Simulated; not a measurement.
# SnCr, r2SCAN: a self-consistent calculation at fixed positions

Program: an electronic-structure code (development build), plane waves with its own PAW datasets. The cell is a known structure type with other elements put in, then strained and with its atoms displaced. It was generated, and needn't be a real material.

## Input

Lengths are in Å, energies in eV and positions fractional. Keys for the starting density, mixing and convergence are left out.

```yaml
crystal:
  lattice:
    - [0.004813, 2.95598, 2.965705]
    - [2.979917, 0.000766, 2.969752]
    - [2.994257, 2.974367, -0.013575]
  atoms:
    - { symbol: Sn, position: [0.992495, 0.004317, 0.002809] }
    - { symbol: Cr, position: [0.478197, 0.507833, 0.509632] }
kpoints:
  mp_grid: { grid: [5, 5, 5], shift: [0.5, 0.0, 0.0] }
magnetization:
  spin_polarized: false
scf:
  occupations: { method: fermi_dirac }
  lower_state_search: "off"
hamiltonian:
  pseudopotentials: { kind: paw }
  xc: r2scan
basis:
  ecutwfc: 500
```

## Result

- Free energy: -9417.8048 eV per cell, -4708.9024 eV per atom (its zero depends on the PAW datasets)
- Energy extrapolated to zero smearing: -9417.6869 eV per cell
- Valence electrons: 28
- k-points at the start of the run: 63
- Spin: not polarised

Electrons near each atom are the smooth valence density's integral over a sphere (radii in Å: Sn 1.40, Cr 1.40). The spheres may overlap, only waves up to 11 Å⁻¹ are summed, and the values aren't ionic charges.

| Atom | Electrons |
|---|---|
| Sn 1 | 12.17 |
| Cr 2 | 12.79 |

Long-wave Fourier components of the smooth valence density, as its integral over the cell times exp(-iG·r), in electrons:

| h k l | d, Å | Re | Im |
|---|---|---|---|
| 0 0 1 | 3.453 | -1.00 | 0.46 |
| 1 1 1 | 3.432 | -1.02 | -0.26 |
| 0 1 0 | 3.431 | -1.02 | 0.25 |
| 1 0 0 | 3.424 | -0.94 | -0.96 |
| 0 1 1 | 2.985 | 17.2 | -1.38 |
| 1 1 0 | 2.974 | 17.2 | 0.97 |
| 1 0 1 | 2.965 | 17.2 | 0.94 |
| 1 0 -1 | 2.110 | 12.5 | 1.74 |
| 1 1 2 | 2.110 | 12.6 | -0.32 |
| 0 1 -1 | 2.106 | 12.6 | 0.03 |
| 1 2 1 | 2.103 | 12.6 | -0.29 |
| 1 -1 0 | 2.097 | 12.4 | 1.71 |
| 2 1 1 | 2.094 | 12.4 | 1.42 |
| 0 1 2 | 1.804 | -1.36 | 0.72 |

This state isn't known to be the ground state.
